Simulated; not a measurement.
# PtK2Br6, r2SCAN: a self-consistent calculation at fixed positions

Program: an electronic-structure code (development build), plane waves with its own PAW datasets. The cell is disordered. It was generated, and needn't be a real material.

## Input

Lengths are in Å, energies in eV and positions fractional. Keys for the starting density, mixing and convergence are left out.

```yaml
crystal:
  lattice:
    - [7.418924, 0.588525, 1.304495]
    - [0.105215, 5.801736, 1.247444]
    - [-0.109215, -0.140878, 6.727338]
  atoms:
    - { symbol: Pt, position: [0.227704, 0.371288, 0.33423] }
    - { symbol: K, position: [0.774352, 0.947287, 0.020154] }
    - { symbol: K, position: [0.479995, 0.527394, 0.850757] }
    - { symbol: Br, position: [0.433144, 0.879268, 0.406907] }
    - { symbol: Br, position: [0.272364, 0.09582, 0.739857] }
    - { symbol: Br, position: [0.982544, 0.79781, 0.539737] }
    - { symbol: Br, position: [0.634006, 0.443812, 0.318479] }
    - { symbol: Br, position: [0.190704, 0.865196, 0.142096] }
    - { symbol: Br, position: [0.014911, 0.444032, 0.894882] }
kpoints:
  mp_grid: { grid: [3, 3, 3], shift: [0.0, 0.0, 0.5] }
magnetization:
  spin_polarized: false
scf:
  occupations: { method: fermi_dirac }
  lower_state_search: "off"
hamiltonian:
  pseudopotentials: { kind: paw }
  xc: r2scan
basis:
  ecutwfc: 500
```

## Result

- Free energy: -32380.8055 eV per cell, -3597.8673 eV per atom (its zero depends on the PAW datasets)
- Energy extrapolated to zero smearing: -32380.6784 eV per cell
- Valence electrons: 78
- k-points at the start of the run: 14
- Spin: not polarised

Electrons near each atom are the smooth valence density's integral over a sphere (radii in Å: Pt 1.40, K 1.40, Br 1.40). The spheres may overlap, only waves up to 11 Å⁻¹ are summed, and the values aren't ionic charges.

| Atom | Electrons |
|---|---|
| Pt 1 | 16.49 |
| K 2 | 7.79 |
| K 3 | 7.80 |
| Br 4 | 5.98 |
| Br 5 | 5.95 |
| Br 6 | 5.95 |
| Br 7 | 5.98 |
| Br 8 | 5.99 |
| Br 9 | 5.98 |

Long-wave Fourier components of the smooth valence density, as the integral over the cell of the density times exp(-iG·r), in electrons:

| h k l | d, Å | Re | Im |
|---|---|---|---|
| 1 0 0 | 7.424 | -0.32 | -18.9 |
| 0 0 1 | 6.548 | -1.28 | -11.0 |
| 0 1 0 | 5.796 | -7.71 | -1.32 |
| 1 0 1 | 5.274 | -5.50 | 10.9 |
| 1 1 0 | 4.817 | -6.32 | 6.26 |
| 0 1 1 | 4.768 | -0.94 | 6.40 |
| 1 0 -1 | 4.614 | 8.46 | 9.41 |
| 1 1 1 | 4.394 | 12.2 | 3.80 |
| 1 -1 0 | 4.355 | 12.9 | 5.38 |
| 0 1 -1 | 4.010 | 7.03 | -0.74 |
| 1 -1 -1 | 3.715 | -6.93 | 5.03 |
| 2 0 0 | 3.712 | -8.90 | -2.58 |
| 1 -1 1 | 3.544 | 4.86 | 3.46 |
| 1 1 -1 | 3.513 | 0.99 | -3.74 |

This state isn't known to be the ground state.
